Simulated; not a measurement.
# NaBa2ReO6, a composed functional: a self-consistent calculation at fixed positions

Program: an electronic-structure code (development build), plane waves with its own PAW datasets. The cell is strained, with displaced atoms. It was generated, and needn't be a real material.

## Input

Lengths are in Å, energies in eV and positions fractional. Keys for the starting density, mixing and convergence are left out.

```yaml
crystal:
  lattice:
    - [0.030364, 4.176551, 4.243223]
    - [4.12442, 0.095402, 4.178185]
    - [4.140074, 4.127167, 0.079748]
  atoms:
    - { symbol: Na, position: [0.482607, 0.454957, 0.526882] }
    - { symbol: Ba, position: [0.247871, 0.339094, 0.191474] }
    - { symbol: Ba, position: [0.781233, 0.703281, 0.76349] }
    - { symbol: Re, position: [0.994081, 0.981297, 0.046636] }
    - { symbol: O, position: [0.777804, 0.220171, 0.207648] }
    - { symbol: O, position: [0.21093, 0.775914, 0.234973] }
    - { symbol: O, position: [0.217835, 0.782443, 0.769681] }
    - { symbol: O, position: [0.807346, 0.22264, 0.745963] }
    - { symbol: O, position: [0.220283, 0.240909, 0.76163] }
    - { symbol: O, position: [0.775664, 0.75557, 0.188193] }
kpoints:
  mp_grid: { grid: [2, 2, 2], shift: [0, 0, 0] }
magnetization:
  spin_polarized: false
scf:
  occupations: { method: fermi_dirac, width: 0.0113 }
hamiltonian:
  pseudopotentials: { kind: paw }
  xc: { exchange: pbe, correlation: pbe, exx: { coeff: 0.29 } }
basis:
  ecutwfc: 420
```

## Result

The hybrid ran on the mesh above. Its free energy and density were then corrected to a 4×4×4 mesh, by adding the change that a PBE run showed between the two meshes.

- Free energy: -27668.9927 eV per cell, -2766.8993 eV per atom (its zero depends on the PAW datasets)
- Valence electrons: 80
- k-points at the start of the run: 8
- Spin: not polarised

Electrons near each atom are the smooth valence density's integral over a sphere (radii in Å: Na 1.40, Ba 1.40, Re 1.40, O 0.95). The spheres may overlap, only waves up to 11 Å⁻¹ are summed, and the values aren't ionic charges.

| Atom | Electrons |
|---|---|
| Na 1 | 8.74 |
| Ba 2 | 7.44 |
| Ba 3 | 7.39 |
| Re 4 | 15.63 |
| O 5 | 5.97 |
| O 6 | 5.97 |
| O 7 | 5.74 |
| O 8 | 5.70 |
| O 9 | 5.72 |
| O 10 | 5.73 |

Long-wave Fourier components of the smooth valence density, as its integral over the cell times exp(-iG·r), in electrons:

| h k l | d, Å | Re | Im |
|---|---|---|---|
| 1 1 1 | 4.848 | 8.65 | -2.82 |
| 1 0 0 | 4.801 | 11.9 | -0.74 |
| 0 0 1 | 4.726 | 10.6 | -0.47 |
| 0 1 0 | 4.701 | 2.92 | -0.31 |
| 1 1 0 | 4.169 | 17.6 | 5.98 |
| 0 1 1 | 4.117 | 17.9 | 0.83 |
| 1 0 1 | 4.102 | 18.1 | -0.86 |
| 2 1 1 | 2.976 | 12.9 | -0.31 |
| 1 2 1 | 2.934 | 10.9 | -0.35 |
| 1 0 -1 | 2.925 | 12.1 | 3.46 |
| 1 1 2 | 2.922 | 11.4 | -1.41 |
| 1 -1 0 | 2.890 | 12.2 | -1.19 |
| 0 1 -1 | 2.874 | 9.32 | 5.56 |
| 2 2 1 | 2.537 | 2.05 | -3.13 |

This state isn't known to be the ground state.
